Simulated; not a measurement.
# HgAg2I4, PBE: a self-consistent calculation at fixed positions

Program: an electronic-structure code (development build), plane waves with its own PAW datasets. The cell is strained, with displaced atoms. It was generated, and needn't be a real material.

## Input

Lengths are in Å, energies in eV and positions fractional. Keys for the starting density, mixing and convergence are left out.

```yaml
crystal:
  lattice:
    - [0.002449, 6.351267, -4.5e-05]
    - [6.348495, 0.002449, -0.004078]
    - [3.179549, 3.176903, -6.343815]
  atoms:
    - { symbol: Hg, position: [0.997985, 0.007087, 0.012019] }
    - { symbol: Ag, position: [0.49835, 0.498786, 0.969311] }
    - { symbol: I, position: [0.370814, 0.414282, 0.735111] }
    - { symbol: I, position: [0.580427, 0.123878, 0.269036] }
    - { symbol: I, position: [0.891838, 0.867386, 0.749917] }
    - { symbol: I, position: [0.146643, 0.659048, 0.248515] }
    - { symbol: Ag, position: [0.738285, 0.251466, 0.505501] }
kpoints:
  mp_grid: { grid: [3, 3, 3], shift: [0.0, 0.0, 0.0] }
magnetization:
  spin_polarized: false
scf:
  occupations: { method: tetrahedron }
  lower_state_search: "off"
hamiltonian:
  pseudopotentials: { kind: paw }
  xc: pbe
basis:
  ecutwfc: 420
```

## Result

- Free energy: -59047.8556 eV per cell, -8435.4079 eV per atom (its zero depends on the PAW datasets)
- Valence electrons: 126
- k-points at the start of the run: 14
- Spin: not polarised

Electrons near each atom are the smooth valence density's integral over a sphere (radii in Å: Hg 1.40, Ag 1.40, I 1.40). The spheres may overlap, only waves up to 11 Å⁻¹ are summed, and the values aren't ionic charges.

| Atom | Electrons |
|---|---|
| Hg 1 | 18.55 |
| Ag 2 | 18.12 |
| I 3 | 15.16 |
| I 4 | 15.09 |
| I 5 | 15.09 |
| I 6 | 15.10 |
| Ag 7 | 17.97 |

Long-wave Fourier components of the smooth valence density, as its integral over the cell times exp(-iG·r), in electrons:

| h k l | d, Å | Re | Im |
|---|---|---|---|
| 0 0 1 | 6.342 | 14.3 | 2.58 |
| 0 1 1 | 5.680 | 0.03 | 8.30 |
| 1 0 1 | 5.679 | 0.74 | -16.0 |
| 1 0 0 | 5.679 | -3.35 | 10.8 |
| 0 1 0 | 5.674 | 0.12 | -12.3 |
| 1 1 1 | 4.492 | 14.5 | 1.33 |
| 1 -1 0 | 4.488 | 15.7 | -3.41 |
| 1 1 2 | 3.667 | 37.2 | -43.4 |
| 1 -1 -1 | 3.665 | 48.1 | -44.9 |
| 1 1 0 | 3.664 | 46.9 | 46.2 |
| 1 -1 1 | 3.662 | 37.4 | 49.1 |
| 0 1 2 | 3.521 | 0.92 | -22.6 |
| 1 0 2 | 3.519 | -0.51 | 10.2 |
| 1 0 -1 | 3.519 | 6.18 | -14.1 |

This state isn't known to be the ground state.
